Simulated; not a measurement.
# Hg2Ru4Cl4, r2SCAN: a self-consistent calculation at fixed positions

Program: an electronic-structure code (development build), plane waves with its own PAW datasets. The cell is a slab in vacuum. It was generated, and needn't be a real material.

## Input

Lengths are in Å, energies in eV and positions fractional. Keys for the starting density, mixing and convergence are left out.

```yaml
crystal:
  lattice:
    - [6.037036, 0.0, 0.0]
    - [-0.20991, 7.502026, 0.0]
    - [0.0, 0.0, 15.480321]
  atoms:
    - { symbol: Hg, position: [0.977906, 0.143577, 0.105742] }
    - { symbol: Hg, position: [0.981857, 0.474466, 0.330647] }
    - { symbol: Ru, position: [0.22201, 0.992433, 0.168364] }
    - { symbol: Ru, position: [0.206685, 0.293904, 0.392923] }
    - { symbol: Ru, position: [0.746544, 0.334686, 0.066704] }
    - { symbol: Ru, position: [0.722726, 0.649574, 0.278857] }
    - { symbol: Cl, position: [0.244925, 0.483972, 0.167904] }
    - { symbol: Cl, position: [0.202782, 0.80191, 0.386307] }
    - { symbol: Cl, position: [0.7615, 0.836786, 0.050234] }
    - { symbol: Cl, position: [0.736119, 0.107754, 0.277578] }
kpoints:
  mp_grid: { grid: [3, 3, 1], shift: [0.0, 0.5, 0.0] }
magnetization:
  spin_polarized: false
scf:
  occupations: { method: fermi_dirac }
  lower_state_search: "off"
hamiltonian:
  pseudopotentials: { kind: paw }
  xc: r2scan
basis:
  ecutwfc: 500
```

## Result

- Free energy: -55525.9674 eV per cell, -5552.5967 eV per atom (its zero depends on the PAW datasets)
- Energy extrapolated to zero smearing: -55525.4380 eV per cell
- Valence electrons: 132
- k-points at the start of the run: 5
- Spin: not polarised

Electrons near each atom are the smooth valence density's integral over a sphere (radii in Å: Hg 1.40, Ru 1.40, Cl 1.28). The spheres may overlap, only waves up to 11 Å⁻¹ are summed, and the values aren't ionic charges.

| Atom | Electrons |
|---|---|
| Hg 1 | 19.48 |
| Hg 2 | 19.22 |
| Ru 3 | 15.03 |
| Ru 4 | 14.97 |
| Ru 5 | 15.08 |
| Ru 6 | 14.81 |
| Cl 7 | 6.09 |
| Cl 8 | 6.09 |
| Cl 9 | 6.11 |
| Cl 10 | 6.09 |

Long-wave Fourier components of the smooth valence density, as its integral over the cell times exp(-iG·r), in electrons:

| h k l | d, Å | Re | Im |
|---|---|---|---|
| 0 0 1 | 15.480 | 16.4 | -93.6 |
| 0 0 2 | 7.740 | -16.8 | -6.88 |
| 0 1 0 | 7.502 | -8.03 | -24.2 |
| 0 1 1 | 6.751 | 8.15 | -2.76 |
| 0 1 -1 | 6.751 | 31.8 | -19.2 |
| 1 0 0 | 6.035 | 40.3 | 5.22 |
| 1 0 1 | 5.623 | 3.79 | -8.06 |
| 1 0 -1 | 5.623 | 1.99 | 48.8 |
| 0 1 2 | 5.387 | -3.76 | -44.5 |
| 0 1 -2 | 5.387 | 19.9 | 16.7 |
| 0 0 3 | 5.160 | 16.9 | -31.6 |
| 1 -1 0 | 4.768 | 1.98 | 5.24 |
| 1 0 2 | 4.759 | 6.42 | 1.44 |
| 1 0 -2 | 4.759 | -11.1 | 1.44 |

This state isn't known to be the ground state.
